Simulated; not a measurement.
# I4N4U4, PBE: a self-consistent calculation at fixed positions

Program: an electronic-structure code (development build), plane waves with its own PAW datasets. The cell matches entry 1537498 of the Crystallography Open Database, at 1.013 times its volume per atom.

## Input

Lengths are in Å, energies in eV and positions fractional. Keys for the starting density, mixing and convergence are left out.

```yaml
crystal:
  lattice:
    - [8.01477097, 0.0, 0.0]
    - [0.0, 4.00738548, 0.0]
    - [0.0, 0.0, 9.24611297]
  atoms:
    - { symbol: I, position: [0.0, 0.5, 0.669] }
    - { symbol: I, position: [0.5, 0.5, 0.669] }
    - { symbol: I, position: [0.25, 0.0, 0.331] }
    - { symbol: I, position: [0.75, 0.0, 0.331] }
    - { symbol: "N", position: [0.0, 0.0, 0.0] }
    - { symbol: "N", position: [0.5, 0.0, 0.0] }
    - { symbol: "N", position: [0.25, 0.5, 0.0] }
    - { symbol: "N", position: [0.75, 0.5, 0.0] }
    - { symbol: U, position: [0.0, 0.5, 0.121] }
    - { symbol: U, position: [0.5, 0.5, 0.121] }
    - { symbol: U, position: [0.25, 0.0, 0.879] }
    - { symbol: U, position: [0.75, 0.0, 0.879] }
kpoints:
  mp_grid: { grid: [3, 5, 2], shift: [0.0, 0.5, 0.0] }
magnetization:
  spin_polarized: true
scf:
  occupations: { method: fermi_dirac }
hamiltonian:
  pseudopotentials: { kind: paw }
  xc: pbe
basis:
  ecutwfc: 420
```

## Result

- Free energy: -87965.3776 eV per cell, -7330.4481 eV per atom (its zero depends on the PAW datasets)
- Energy extrapolated to zero smearing: -87965.0546 eV per cell
- Valence electrons: 144
- k-points at the start of the run: 12
- Spin: collinear
- Total spin moment of the cell: about 8.0 μB

Electrons near each atom are the smooth valence density's integral over a sphere (radii in Å: I 1.40, N 1.02, U 1.40). The spheres may overlap, only waves up to 11 Å⁻¹ are summed, and the values aren't ionic charges. The spin moments are the program's own, from other spheres that don't overlap.

| Atom | Electrons | Spin moment, μB |
|---|---|---|
| I 1 | 15.11 | -0.02 |
| I 2 | 15.11 | -0.02 |
| I 3 | 15.11 | -0.02 |
| I 4 | 15.11 | -0.02 |
| N 5 | 4.99 | -0.11 |
| N 6 | 4.99 | -0.11 |
| N 7 | 4.99 | -0.11 |
| N 8 | 4.99 | -0.11 |
| U 9 | 11.03 | 1.63 |
| U 10 | 11.03 | 1.63 |
| U 11 | 11.03 | 1.63 |
| U 12 | 11.03 | 1.63 |

Long-wave Fourier components of the smooth valence density, as the integral over the cell of the density times exp(-iG·r), in electrons:

| h k l | d, Å | Re | Im |
|---|---|---|---|
| 0 0 1 | 9.246 | 24.4 | 0.00 |
| 0 0 2 | 4.623 | -8.47 | 0.00 |
| 2 0 1 | 3.677 | 0.00 | 21.4 |
| 2 0 -1 | 3.677 | 0.00 | -21.4 |
| 0 1 1 | 3.677 | 0.00 | -21.4 |
| 0 1 -1 | 3.677 | 0.00 | 21.4 |
| 0 0 3 | 3.082 | 40.5 | 0.00 |
| 2 0 2 | 3.028 | 0.00 | -57.1 |
| 2 0 -2 | 3.028 | 0.00 | 57.1 |
| 0 1 2 | 3.028 | 0.00 | 57.1 |
| 0 1 -2 | 3.028 | 0.00 | -57.1 |
| 2 1 0 | 2.834 | -44.9 | 0.00 |
| 2 -1 0 | 2.834 | -44.9 | 0.00 |
| 2 1 1 | 2.709 | 17.3 | 0.00 |

This state isn't known to be the ground state. An open f shell has many self-consistent states, and a run often ends in a higher one.
